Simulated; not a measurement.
# Pt4Cl8, r2SCAN: a self-consistent calculation at fixed positions

Program: an electronic-structure code (development build), plane waves with its own PAW datasets. The cell is a known structure type with other elements put in, at an estimated volume. It was generated, and needn't be a real material.

## Input

Lengths are in Å, energies in eV and positions fractional. Keys for the starting density, mixing and convergence are left out.

```yaml
crystal:
  lattice:
    - [6.47475, 0.0, 0.0]
    - [0.0, 6.47475, 0.0]
    - [0.0, 0.0, 6.47475]
  atoms:
    - { symbol: Pt, position: [0.0, 0.0, 0.0] }
    - { symbol: Pt, position: [0.5, 0.0, 0.5] }
    - { symbol: Pt, position: [0.5, 0.5, 0.0] }
    - { symbol: Pt, position: [0.0, 0.5, 0.5] }
    - { symbol: Cl, position: [0.371, 0.371, 0.371] }
    - { symbol: Cl, position: [0.129, 0.629, 0.871] }
    - { symbol: Cl, position: [0.871, 0.129, 0.629] }
    - { symbol: Cl, position: [0.629, 0.871, 0.129] }
    - { symbol: Cl, position: [0.629, 0.629, 0.629] }
    - { symbol: Cl, position: [0.871, 0.371, 0.129] }
    - { symbol: Cl, position: [0.129, 0.871, 0.371] }
    - { symbol: Cl, position: [0.371, 0.129, 0.871] }
kpoints:
  mp_grid: { grid: [3, 3, 3], shift: [0.0, 0.0, 0.0] }
magnetization:
  spin_polarized: false
scf:
  occupations: { method: fermi_dirac }
  lower_state_search: "off"
hamiltonian:
  pseudopotentials: { kind: paw }
  xc: r2scan
basis:
  ecutwfc: 500
```

## Result

- Free energy: -58815.0174 eV per cell, -4901.2515 eV per atom (its zero depends on the PAW datasets)
- Energy extrapolated to zero smearing: -58814.8714 eV per cell
- Valence electrons: 128
- k-points at the start of the run: 4
- Spin: not polarised

Electrons near each atom are the smooth valence density's integral over a sphere (radii in Å: Pt 1.40, Cl 1.28). The spheres may overlap, only waves up to 11 Å⁻¹ are summed, and the values aren't ionic charges.

| Atom | Electrons |
|---|---|
| Pt 1 | 16.51 |
| Pt 2 | 16.51 |
| Pt 3 | 16.51 |
| Pt 4 | 16.51 |
| Cl 5 | 6.11 |
| Cl 6 | 6.11 |
| Cl 7 | 6.11 |
| Cl 8 | 6.11 |
| Cl 9 | 6.11 |
| Cl 10 | 6.11 |
| Cl 11 | 6.11 |
| Cl 12 | 6.11 |

Long-wave Fourier components of the smooth valence density, as the integral over the cell of the density times exp(-iG·r), in electrons:

| h k l | d, Å | Re | Im |
|---|---|---|---|
| 1 1 1 | 3.738 | 39.3 | 0.00 |
| 1 1 -1 | 3.738 | 39.3 | 0.00 |
| 1 -1 1 | 3.738 | 39.3 | 0.00 |
| 1 -1 -1 | 3.738 | 39.3 | 0.00 |
| 0 0 2 | 3.237 | 44.4 | 0.00 |
| 0 2 0 | 3.237 | 44.4 | 0.00 |
| 2 0 0 | 3.237 | 44.4 | 0.00 |
| 0 2 1 | 2.896 | 18.9 | 0.00 |
| 0 2 -1 | 2.896 | -18.9 | 0.00 |
| 1 0 2 | 2.896 | 18.9 | 0.00 |
| 1 0 -2 | 2.896 | -18.9 | 0.00 |
| 2 1 0 | 2.896 | 18.9 | 0.00 |
| 2 -1 0 | 2.896 | -18.9 | 0.00 |
| 1 1 2 | 2.643 | -11.1 | 0.00 |

This state isn't known to be the ground state.
